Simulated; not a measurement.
# PTe, r2SCAN: a self-consistent calculation at fixed positions

Program: an electronic-structure code (development build), plane waves with its own PAW datasets. The cell is a known structure type with other elements put in, at an estimated volume. It was generated, and needn't be a real material.

## Input

Lengths are in Å, energies in eV and positions fractional. Keys for the starting density, mixing and convergence are left out.

```yaml
crystal:
  lattice:
    - [3.539272, 0.0, 0.0]
    - [0.0, 3.539272, 0.0]
    - [0.0, 0.0, 3.539272]
  atoms:
    - { symbol: P, position: [0.0, 0.0, 0.0] }
    - { symbol: Te, position: [0.5, 0.5, 0.5] }
kpoints:
  mp_grid: { grid: [5, 5, 5], shift: [0.0, 0.0, 0.0] }
magnetization:
  spin_polarized: false
scf:
  occupations: { method: fermi_dirac }
  lower_state_search: "off"
hamiltonian:
  pseudopotentials: { kind: paw }
  xc: r2scan
basis:
  ecutwfc: 500
```

## Result

- Free energy: -7752.4172 eV per cell, -3876.2086 eV per atom (its zero depends on the PAW datasets)
- Energy extrapolated to zero smearing: -7752.4091 eV per cell
- Valence electrons: 21
- k-points at the start of the run: 10
- Spin: not polarised

Electrons near each atom are the smooth valence density's integral over a sphere (radii in Å: P 1.39, Te 1.40). The spheres may overlap, only waves up to 11 Å⁻¹ are summed, and the values aren't ionic charges.

| Atom | Electrons |
|---|---|
| P 1 | 4.07 |
| Te 2 | 13.91 |

Long-wave Fourier components of the smooth valence density, as its integral over the cell times exp(-iG·r), in electrons:

| h k l | d, Å | Re | Im |
|---|---|---|---|
| 0 0 1 | 3.539 | -8.28 | 0.00 |
| 0 1 0 | 3.539 | -8.28 | 0.00 |
| 1 0 0 | 3.539 | -8.28 | 0.00 |
| 0 1 1 | 2.503 | 8.80 | 0.00 |
| 0 1 -1 | 2.503 | 8.80 | 0.00 |
| 1 0 1 | 2.503 | 8.80 | 0.00 |
| 1 0 -1 | 2.503 | 8.80 | 0.00 |
| 1 1 0 | 2.503 | 8.80 | 0.00 |
| 1 -1 0 | 2.503 | 8.80 | 0.00 |
| 1 1 1 | 2.043 | -5.83 | 0.00 |
| 1 1 -1 | 2.043 | -5.83 | 0.00 |
| 1 -1 1 | 2.043 | -5.83 | 0.00 |
| 1 -1 -1 | 2.043 | -5.83 | 0.00 |
| 0 0 2 | 1.770 | 4.97 | 0.00 |

This state isn't known to be the ground state.
